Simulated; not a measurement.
# La2NiO4, LDA: a self-consistent calculation at fixed positions

Program: an electronic-structure code (development build), plane waves with its own PAW datasets. The cell matches entry 2002192 of the Crystallography Open Database, at 0.991 times its volume per atom.

## Input

Lengths are in Å, energies in eV and positions fractional. Keys for the starting density, mixing and convergence are left out.

```yaml
crystal:
  lattice:
    - [-1.92844608, 1.92844608, 6.3032125]
    - [1.92844608, -1.92844608, 6.3032125]
    - [1.92844608, 1.92844608, -6.3032125]
  atoms:
    - { symbol: La, position: [0.3614, 0.3614, 0.0] }
    - { symbol: La, position: [0.6386, 0.6386, 0.0] }
    - { symbol: Ni, position: [0.0, 0.0, 0.0] }
    - { symbol: O, position: [0.5, 0.0, 0.5] }
    - { symbol: O, position: [0.0, 0.5, 0.5] }
    - { symbol: O, position: [0.177, 0.177, 0.0] }
    - { symbol: O, position: [0.823, 0.823, 0.0] }
kpoints:
  mp_grid: { grid: [5, 5, 7], shift: [0.5, 0.5, 0.0] }
magnetization:
  spin_polarized: false
scf:
  occupations: { method: fermi_dirac }
  lower_state_search: "off"
hamiltonian:
  pseudopotentials: { kind: paw }
  xc: lda
basis:
  ecutwfc: 420
```

## Result

- Free energy: -20155.2764 eV per cell, -2879.3252 eV per atom (its zero depends on the PAW datasets)
- Energy extrapolated to zero smearing: -20155.2348 eV per cell
- Valence electrons: 64
- k-points at the start of the run: 54
- Spin: not polarised

Electrons near each atom are the smooth valence density's integral over a sphere (radii in Å: La 1.40, Ni 1.38, O 0.95). The spheres may overlap, only waves up to 11 Å⁻¹ are summed, and the values aren't ionic charges.

| Atom | Electrons |
|---|---|
| La 1 | 8.22 |
| La 2 | 8.22 |
| Ni 3 | 18.37 |
| O 4 | 5.69 |
| O 5 | 5.69 |
| O 6 | 5.59 |
| O 7 | 5.59 |

Long-wave Fourier components of the smooth valence density, as its integral over the cell times exp(-iG·r), in electrons:

| h k l | d, Å | Re | Im |
|---|---|---|---|
| 1 1 -1 | 6.303 | 18.3 | 0.00 |
| 0 1 0 | 3.688 | 12.2 | 0.00 |
| 0 1 -1 | 3.688 | 12.2 | 0.00 |
| 1 0 0 | 3.688 | 12.2 | 0.00 |
| 1 0 -1 | 3.688 | 12.2 | 0.00 |
| 2 2 -2 | 3.152 | 12.5 | 0.00 |
| 1 2 -2 | 2.841 | 11.0 | 0.00 |
| 1 2 -1 | 2.841 | 11.0 | 0.00 |
| 2 1 -2 | 2.841 | 11.0 | 0.00 |
| 2 1 -1 | 2.841 | 11.0 | 0.00 |
| 0 0 1 | 2.727 | 19.8 | 0.00 |
| 1 -1 0 | 2.727 | 19.8 | 0.00 |
| 0 2 -1 | 2.503 | -1.28 | 0.00 |
| 1 1 0 | 2.503 | -1.28 | 0.00 |

This state isn't known to be the ground state.
